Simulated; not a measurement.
# B2Cl6, a composed functional: a self-consistent calculation at fixed positions

Program: an electronic-structure code (development build), plane waves with its own PAW datasets. The cell is a known structure type with other elements put in, then strained and with its atoms displaced. It was generated, and needn't be a real material.

## Input

Lengths are in Å, energies in eV and positions fractional. Keys for the starting density, mixing and convergence are left out.

```yaml
crystal:
  lattice:
    - [6.150503, 0.001332, -0.037266]
    - [-3.074098, 5.12676, -0.089444]
    - [-0.039678, -0.132874, 6.477524]
  atoms:
    - { symbol: B, position: [0.353523, 0.671596, 0.24518] }
    - { symbol: B, position: [0.723403, 0.345209, 0.727597] }
    - { symbol: Cl, position: [0.049907, 0.333259, 0.262527] }
    - { symbol: Cl, position: [0.654464, 0.037893, 0.716872] }
    - { symbol: Cl, position: [0.620759, 0.69529, 0.250061] }
    - { symbol: Cl, position: [0.969999, 0.620809, 0.749271] }
    - { symbol: Cl, position: [0.319361, 0.922869, 0.234084] }
    - { symbol: Cl, position: [0.356076, 0.313115, 0.749282] }
kpoints:
  mp_grid: { grid: [4, 4, 3], shift: [0.0, 0.5, 0.5] }
magnetization:
  spin_polarized: false
scf:
  occupations: { method: fermi_dirac }
  lower_state_search: "off"
hamiltonian:
  pseudopotentials: { kind: paw }
  xc: { exchange: r2scan, correlation: pbesol }
basis:
  ecutwfc: 500
```

## Result

- Free energy: -6840.3988 eV per cell, -855.0498 eV per atom (its zero depends on the PAW datasets)
- Energy extrapolated to zero smearing: -6840.3988 eV per cell
- Valence electrons: 48
- k-points at the start of the run: 24
- Spin: not polarised

Electrons near each atom are the smooth valence density's integral over a sphere (radii in Å: B 1.15, Cl 1.28). The spheres may overlap, only waves up to 11 Å⁻¹ are summed, and the values aren't ionic charges.

| Atom | Electrons |
|---|---|
| B 1 | 3.87 |
| B 2 | 3.60 |
| Cl 3 | 6.27 |
| Cl 4 | 6.45 |
| Cl 5 | 6.55 |
| Cl 6 | 6.52 |
| Cl 7 | 6.50 |
| Cl 8 | 6.19 |

Long-wave Fourier components of the smooth valence density, as its integral over the cell times exp(-iG·r), in electrons:

| h k l | d, Å | Re | Im |
|---|---|---|---|
| 0 0 1 | 6.473 | -1.43 | -0.13 |
| 1 0 0 | 5.274 | -3.88 | -1.46 |
| 1 -1 0 | 5.273 | -4.90 | 2.87 |
| 0 1 0 | 5.124 | -2.73 | 0.21 |
| 1 0 -1 | 4.154 | 6.62 | -2.08 |
| 1 -1 1 | 4.110 | 9.48 | -2.56 |
| 0 1 -1 | 4.101 | -8.14 | 2.16 |
| 1 -1 -1 | 4.067 | -8.25 | 0.37 |
| 1 0 1 | 4.026 | -6.52 | -0.64 |
| 0 1 1 | 3.939 | 7.47 | -0.08 |
| 0 0 2 | 3.236 | -25.3 | -2.25 |
| 2 -1 0 | 3.075 | -6.62 | -1.93 |
| 1 1 0 | 2.986 | -7.45 | -1.58 |
| 1 -2 0 | 2.986 | -7.24 | 1.88 |

This state isn't known to be the ground state.
